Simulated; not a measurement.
# EuHg, PBE: a self-consistent calculation at fixed positions

Program: an electronic-structure code (development build), plane waves with its own PAW datasets. The cell is a known structure type with other elements put in, at an estimated volume. It was generated, and needn't be a real material.

## Input

Lengths are in Å, energies in eV and positions fractional. Keys for the starting density, mixing and convergence are left out.

```yaml
crystal:
  lattice:
    - [3.824762, 0.0, 0.0]
    - [0.0, 3.824762, 0.0]
    - [0.0, 0.0, 3.824762]
  atoms:
    - { symbol: Eu, position: [0.0, 0.0, 0.0] }
    - { symbol: Hg, position: [0.5, 0.5, 0.5] }
kpoints:
  mp_grid: { grid: [5, 5, 5], shift: [0.0, 0.0, 0.0] }
magnetization:
  spin_polarized: false
scf:
  occupations: { method: fermi_dirac }
  lower_state_search: "off"
hamiltonian:
  pseudopotentials: { kind: paw }
  xc: pbe
basis:
  ecutwfc: 420
```

## Result

- Free energy: -22574.4062 eV per cell, -11287.2031 eV per atom (its zero depends on the PAW datasets)
- Energy extrapolated to zero smearing: -22573.9867 eV per cell
- Valence electrons: 37
- k-points at the start of the run: 10
- Spin: not polarised

Electrons near each atom are the smooth valence density's integral over a sphere (radii in Å: Eu 1.40, Hg 1.40). The spheres may overlap, only waves up to 11 Å⁻¹ are summed, and the values aren't ionic charges.

| Atom | Electrons |
|---|---|
| Eu 1 | 14.71 |
| Hg 2 | 18.63 |

Long-wave Fourier components of the smooth valence density, as its integral over the cell times exp(-iG·r), in electrons:

| h k l | d, Å | Re | Im |
|---|---|---|---|
| 0 0 1 | 3.825 | -3.27 | 0.00 |
| 0 1 0 | 3.825 | -3.27 | 0.00 |
| 1 0 0 | 3.825 | -3.27 | 0.00 |
| 0 1 1 | 2.704 | 20.1 | 0.00 |
| 0 1 -1 | 2.704 | 20.1 | 0.00 |
| 1 0 1 | 2.704 | 20.1 | 0.00 |
| 1 0 -1 | 2.704 | 20.1 | 0.00 |
| 1 1 0 | 2.704 | 20.1 | 0.00 |
| 1 -1 0 | 2.704 | 20.1 | 0.00 |
| 1 1 1 | 2.208 | -1.91 | 0.00 |
| 1 1 -1 | 2.208 | -1.91 | 0.00 |
| 1 -1 1 | 2.208 | -1.91 | 0.00 |
| 1 -1 -1 | 2.208 | -1.91 | 0.00 |
| 0 0 2 | 1.912 | 12.7 | 0.00 |

This state isn't known to be the ground state.
